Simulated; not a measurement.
# BrY2O8Bi4I, r2SCAN: a self-consistent calculation at fixed positions

Program: an electronic-structure code (development build), plane waves with its own PAW datasets. The cell is a stack of two films. It was generated, and needn't be a real material.

## Input

Lengths are in Å, energies in eV and positions fractional. Keys for the starting density, mixing and convergence are left out.

```yaml
crystal:
  lattice:
    - [3.918384, -0.002012, -0.000989]
    - [0.004844, -9.400342, -0.029471]
    - [-0.002108, 0.026078, 8.321232]
  atoms:
    - { symbol: Br, position: [0.055368, 0.274858, 0.124282] }
    - { symbol: "Y", position: [0.021284, 0.794289, 0.120703] }
    - { symbol: O, position: [0.555148, 0.641232, 0.127956] }
    - { symbol: O, position: [0.053733, 0.631884, 0.334424] }
    - { symbol: O, position: [0.561666, 0.945981, 0.11734] }
    - { symbol: O, position: [0.034006, 0.938432, 0.333157] }
    - { symbol: Bi, position: [0.576982, 0.507863, 0.343892] }
    - { symbol: Bi, position: [0.518806, 0.068559, 0.350718] }
    - { symbol: Bi, position: [0.902442, 0.159066, 0.594778] }
    - { symbol: Bi, position: [0.82129, 0.666199, 0.603263] }
    - { symbol: "Y", position: [0.337328, 0.403342, 0.824038] }
    - { symbol: I, position: [0.372894, 0.907843, 0.832502] }
    - { symbol: O, position: [0.842018, 0.267759, 0.844379] }
    - { symbol: O, position: [0.392828, 0.28816, 0.571865] }
    - { symbol: O, position: [0.866486, 0.562828, 0.831467] }
    - { symbol: O, position: [0.32857, 0.542389, 0.588879] }
kpoints:
  mp_grid: { grid: [5, 2, 2], shift: [0.0, 0.0, 0.5] }
magnetization:
  spin_polarized: false
scf:
  occupations: { method: fermi_dirac }
  lower_state_search: "off"
hamiltonian:
  pseudopotentials: { kind: paw }
  xc: r2scan
basis:
  ecutwfc: 500
```

## Result

- Free energy: -72234.5034 eV per cell, -4514.6565 eV per atom (its zero depends on the PAW datasets)
- Energy extrapolated to zero smearing: -72234.4808 eV per cell
- Valence electrons: 154
- k-points at the start of the run: 10
- Spin: not polarised

Electrons near each atom are the smooth valence density's integral over a sphere (radii in Å: Br 1.40, Y 1.40, O 0.95, Bi 1.40, I 1.40). The spheres may overlap, only waves up to 11 Å⁻¹ are summed, and the values aren't ionic charges.

| Atom | Electrons |
|---|---|
| Br 1 | 6.07 |
| Y 2 | 8.84 |
| O 3 | 5.62 |
| O 4 | 5.68 |
| O 5 | 5.62 |
| O 6 | 5.63 |
| Bi 7 | 12.79 |
| Bi 8 | 12.75 |
| Bi 9 | 12.76 |
| Bi 10 | 12.78 |
| Y 11 | 8.77 |
| I 12 | 15.11 |
| O 13 | 5.60 |
| O 14 | 5.62 |
| O 15 | 5.63 |
| O 16 | 5.71 |

Long-wave Fourier components of the smooth valence density, as its integral over the cell times exp(-iG·r), in electrons:

| h k l | d, Å | Re | Im |
|---|---|---|---|
| 0 1 0 | 9.400 | -3.63 | 6.94 |
| 0 0 1 | 8.321 | -15.1 | 2.16 |
| 0 1 -1 | 6.250 | -1.93 | 16.0 |
| 0 1 1 | 6.211 | 16.7 | 3.18 |
| 0 2 0 | 4.700 | 9.96 | -10.6 |
| 0 0 2 | 4.161 | -14.8 | 4.06 |
| 0 2 -1 | 4.103 | 3.37 | 41.4 |
| 0 2 1 | 4.082 | -14.7 | 19.3 |
| 1 0 0 | 3.918 | -7.50 | 4.82 |
| 0 1 -2 | 3.813 | -5.05 | -7.66 |
| 0 1 2 | 3.796 | 4.37 | -2.23 |
| 1 1 0 | 3.618 | -2.13 | -2.96 |
| 1 -1 0 | 3.615 | -0.27 | -7.70 |
| 1 0 -1 | 3.546 | -4.76 | -11.7 |

This state isn't known to be the ground state.
